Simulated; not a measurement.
# Y2Ge2Rb2Se8, a composed functional: a self-consistent calculation at fixed positions

Program: an electronic-structure code (development build), plane waves with its own PAW datasets. The cell is a known structure type with other elements put in, at an estimated volume. It was generated, and needn't be a real material.

## Input

Lengths are in Å, energies in eV and positions fractional. Keys for the starting density, mixing and convergence are left out.

```yaml
crystal:
  lattice:
    - [6.75527, 0.0, 0.0]
    - [0.0, 6.979115, 0.0]
    - [-2.807262, 0.0, 8.604079]
  atoms:
    - { symbol: "Y", position: [0.23042, 0.48217, 0.55148] }
    - { symbol: "Y", position: [0.76958, 0.98217, 0.44852] }
    - { symbol: Ge, position: [0.77893, 0.51702, 0.67611] }
    - { symbol: Ge, position: [0.22107, 0.01702, 0.32389] }
    - { symbol: Rb, position: [0.26569, 0.5009, 0.06317] }
    - { symbol: Rb, position: [0.73431, 0.0009, 0.93683] }
    - { symbol: Se, position: [0.5771, 0.5186, 0.83662] }
    - { symbol: Se, position: [0.4229, 0.0186, 0.16338] }
    - { symbol: Se, position: [0.0282, 0.75584, 0.7201] }
    - { symbol: Se, position: [0.9718, 0.25584, 0.2799] }
    - { symbol: Se, position: [0.9861, 0.24658, 0.70269] }
    - { symbol: Se, position: [0.0139, 0.74658, 0.29731] }
    - { symbol: Se, position: [0.56673, 0.5804, 0.42636] }
    - { symbol: Se, position: [0.43327, 0.0804, 0.57364] }
kpoints:
  mp_grid: { grid: [3, 3, 2], shift: [0.0, 0.5, 0.5] }
magnetization:
  spin_polarized: false
scf:
  occupations: { method: gaussian, width: 0.1898 }
  lower_state_search: "off"
hamiltonian:
  pseudopotentials: { kind: paw }
  xc: { exchange: rpw86, correlation: pbe }
basis:
  ecutwfc: 420
```

## Result

- Free energy: -67071.1619 eV per cell, -4790.7973 eV per atom (its zero depends on the PAW datasets)
- Energy extrapolated to zero smearing: -67071.1619 eV per cell
- Valence electrons: 196
- k-points at the start of the run: 6
- Spin: not polarised

Electrons near each atom are the smooth valence density's integral over a sphere (radii in Å: Y 1.40, Ge 1.40, Rb 1.40, Se 1.40). The spheres may overlap, only waves up to 11 Å⁻¹ are summed, and the values aren't ionic charges.

| Atom | Electrons |
|---|---|
| Y 1 | 8.76 |
| Y 2 | 8.76 |
| Ge 3 | 13.36 |
| Ge 4 | 13.36 |
| Rb 5 | 7.45 |
| Rb 6 | 7.45 |
| Se 7 | 15.11 |
| Se 8 | 15.11 |
| Se 9 | 15.11 |
| Se 10 | 15.11 |
| Se 11 | 15.13 |
| Se 12 | 15.13 |
| Se 13 | 15.13 |
| Se 14 | 15.13 |

Long-wave Fourier components of the smooth valence density, as its integral over the cell times exp(-iG·r), in electrons:

| h k l | d, Å | Re | Im |
|---|---|---|---|
| 0 0 1 | 8.604 | -41.5 | 0.00 |
| 1 0 0 | 6.422 | 10.5 | 0.00 |
| 1 0 -1 | 6.140 | 16.9 | 0.00 |
| 0 1 1 | 5.420 | 0.83 | -32.9 |
| 0 1 -1 | 5.420 | -0.83 | 32.9 |
| 1 1 0 | 4.726 | -3.76 | -17.6 |
| 1 -1 0 | 4.726 | 3.76 | -17.6 |
| 1 1 -1 | 4.610 | 8.77 | 2.05 |
| 1 -1 -1 | 4.610 | -8.77 | 2.05 |
| 1 0 1 | 4.518 | -31.3 | 0.00 |
| 0 0 2 | 4.302 | -36.3 | 0.00 |
| 1 0 -2 | 4.232 | -32.1 | 0.00 |
| 1 1 1 | 3.793 | 1.37 | 15.8 |
| 1 -1 1 | 3.793 | -1.37 | 15.8 |

This state isn't known to be the ground state.
